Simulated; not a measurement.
# V2Cl4, r2SCAN: a self-consistent calculation at fixed positions

Program: an electronic-structure code (development build), plane waves with its own PAW datasets. The cell is a known structure type with other elements put in, at an estimated volume. It was generated, and needn't be a real material.

## Input

Lengths are in Å, energies in eV and positions fractional. Keys for the starting density, mixing and convergence are left out.

```yaml
crystal:
  lattice:
    - [5.85748757, 0.0, 0.0]
    - [0.0, 5.85748757, 0.0]
    - [0.0, 0.0, 3.85042928]
  atoms:
    - { symbol: V, position: [0.0, 0.0, 0.0], spin: 3.0 }
    - { symbol: V, position: [0.5, 0.5, 0.5], spin: 3.0 }
    - { symbol: Cl, position: [0.304, 0.304, 0.0] }
    - { symbol: Cl, position: [0.696, 0.696, 0.0] }
    - { symbol: Cl, position: [0.804, 0.196, 0.5] }
    - { symbol: Cl, position: [0.196, 0.804, 0.5] }
kpoints:
  mp_grid: { grid: [3, 3, 5], shift: [0.0, 0.0, 0.5] }
magnetization:
  spin_polarized: true
scf:
  occupations: { method: gaussian, width: 0.04 }
hamiltonian:
  pseudopotentials: { kind: paw }
  xc: r2scan
basis:
  ecutwfc: 500
```

## Result

- Free energy: -10178.1738 eV per cell, -1696.3623 eV per atom (its zero depends on the PAW datasets)
- Energy extrapolated to zero smearing: -10178.1738 eV per cell
- Valence electrons: 54
- k-points at the start of the run: 9
- Spin: collinear
- Total spin moment of the cell: about 6.0 μB

Electrons near each atom are the smooth valence density's integral over a sphere (radii in Å: V 1.40, Cl 1.28). The spheres may overlap, only waves up to 11 Å⁻¹ are summed, and the values aren't ionic charges. The spin moments are the program's own, from other spheres that don't overlap.

| Atom | Electrons | Spin moment, μB |
|---|---|---|
| V 1 | 11.85 | 2.52 |
| V 2 | 11.85 | 2.52 |
| Cl 3 | 6.30 | 0.01 |
| Cl 4 | 6.30 | 0.01 |
| Cl 5 | 6.30 | 0.01 |
| Cl 6 | 6.30 | 0.01 |

Long-wave Fourier components of the smooth valence density, as the integral over the cell of the density times exp(-iG·r), in electrons:

| h k l | d, Å | Re | Im |
|---|---|---|---|
| 1 1 0 | 4.142 | 21.9 | 0.00 |
| 1 -1 0 | 4.142 | 21.9 | 0.00 |
| 0 1 1 | 3.217 | 12.3 | 0.00 |
| 0 1 -1 | 3.217 | 12.3 | 0.00 |
| 1 0 1 | 3.217 | 12.3 | 0.00 |
| 1 0 -1 | 3.217 | 12.3 | 0.00 |
| 0 2 0 | 2.929 | 5.98 | 0.00 |
| 2 0 0 | 2.929 | 5.98 | 0.00 |
| 1 1 1 | 2.820 | -11.4 | 0.00 |
| 1 1 -1 | 2.820 | -11.4 | 0.00 |
| 1 -1 1 | 2.820 | 11.4 | 0.00 |
| 1 -1 -1 | 2.820 | 11.4 | 0.00 |
| 1 2 0 | 2.619 | 6.68 | 0.00 |
| 1 -2 0 | 2.619 | -6.68 | 0.00 |

This state isn't known to be the ground state.
